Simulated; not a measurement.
# Br3MnBe2, r2SCAN +U: a self-consistent calculation at fixed positions

Program: an electronic-structure code (development build), plane waves with its own PAW datasets. The cell is a crystal's, with a point defect. It was generated, and needn't be a real material.

## Input

Lengths are in Å, energies in eV and positions fractional. Keys for the starting density, mixing and convergence are left out.

```yaml
crystal:
  lattice:
    - [-0.001986, -0.016654, 5.516854]
    - [5.398423, 0.064378, -0.001995]
    - [2.760345, 5.096882, -2.775056]
  atoms:
    - { symbol: Br, position: [0.116801, 0.102337, 0.227078] }
    - { symbol: Br, position: [0.884678, 0.919968, 0.761044] }
    - { symbol: Mn, position: [0.377188, 0.341925, 0.755493], spin: 4.5 }
    - { symbol: Br, position: [0.614379, 0.672863, 0.22922] }
    - { symbol: Be, position: [0.246896, 0.998386, 0.986534] }
    - { symbol: Be, position: [0.748419, 0.995209, 0.996491] }
kpoints:
  mp_grid: { grid: [4, 4, 4], shift: [0.5, 0.5, 0.5] }
magnetization:
  spin_polarized: true
scf:
  occupations: { method: fermi_dirac }
  lower_state_search: "off"
hamiltonian:
  pseudopotentials: { kind: paw }
  xc: r2scan
  hubbard:
    projectors: all-electron-ortho-atomic
    sites: [{ species: Mn, l: d, u_eff: 3.3 }]
total_charge: 2
basis:
  ecutwfc: 500
```

## Result

- Free energy: -12477.9632 eV per cell, -2079.6605 eV per atom (its zero depends on the PAW datasets)
- Energy extrapolated to zero smearing: -12477.9630 eV per cell
- Valence electrons: 38
- k-points at the start of the run: 32
- Spin: collinear
- Total spin moment of the cell: about 6.0 μB

Electrons near each atom are the smooth valence density's integral over a sphere (radii in Å: Br 1.40, Mn 1.40, Be 1.31). The spheres may overlap, only waves up to 11 Å⁻¹ are summed, and the values aren't ionic charges. The spin moments are the program's own, from other spheres that don't overlap.

| Atom | Electrons | Spin moment, μB |
|---|---|---|
| Br 1 | 6.02 | 0.05 |
| Br 2 | 6.08 | 0.06 |
| Mn 3 | 13.45 | 4.38 |
| Br 4 | 6.07 | 0.10 |
| Be 5 | 2.25 | 0.06 |
| Be 6 | 2.18 | 0.06 |

Eigenvalues of the Hubbard occupation matrices (spin up; spin down):

- Mn 3 3d: 0.98 0.99 1.00 1.00 1.00; 0.01 0.01 0.01 0.02 0.03

Long-wave Fourier components of the smooth valence density, as its integral over the cell times exp(-iG·r), in electrons:

| h k l | d, Å | Re | Im |
|---|---|---|---|
| 0 0 1 | 5.055 | 4.68 | 7.52 |
| 1 0 -1 | 4.855 | -5.33 | 4.88 |
| 1 0 0 | 4.830 | -5.15 | -5.31 |
| 0 1 1 | 4.809 | 11.9 | -3.90 |
| 0 1 0 | 4.715 | 1.55 | -6.55 |
| 1 -1 -1 | 3.859 | -1.09 | -7.19 |
| 1 1 0 | 3.857 | -1.09 | 7.05 |
| 1 -1 -2 | 3.099 | -18.8 | 1.32 |
| 1 1 1 | 3.085 | -18.6 | -1.15 |
| 1 1 -1 | 3.048 | 18.3 | 0.70 |
| 1 -1 0 | 3.037 | 18.3 | -0.91 |
| 0 1 2 | 2.890 | 3.72 | 6.26 |
| 1 0 -2 | 2.884 | 4.91 | 5.52 |
| 1 0 1 | 2.868 | 5.07 | -5.34 |

This state isn't known to be the ground state.
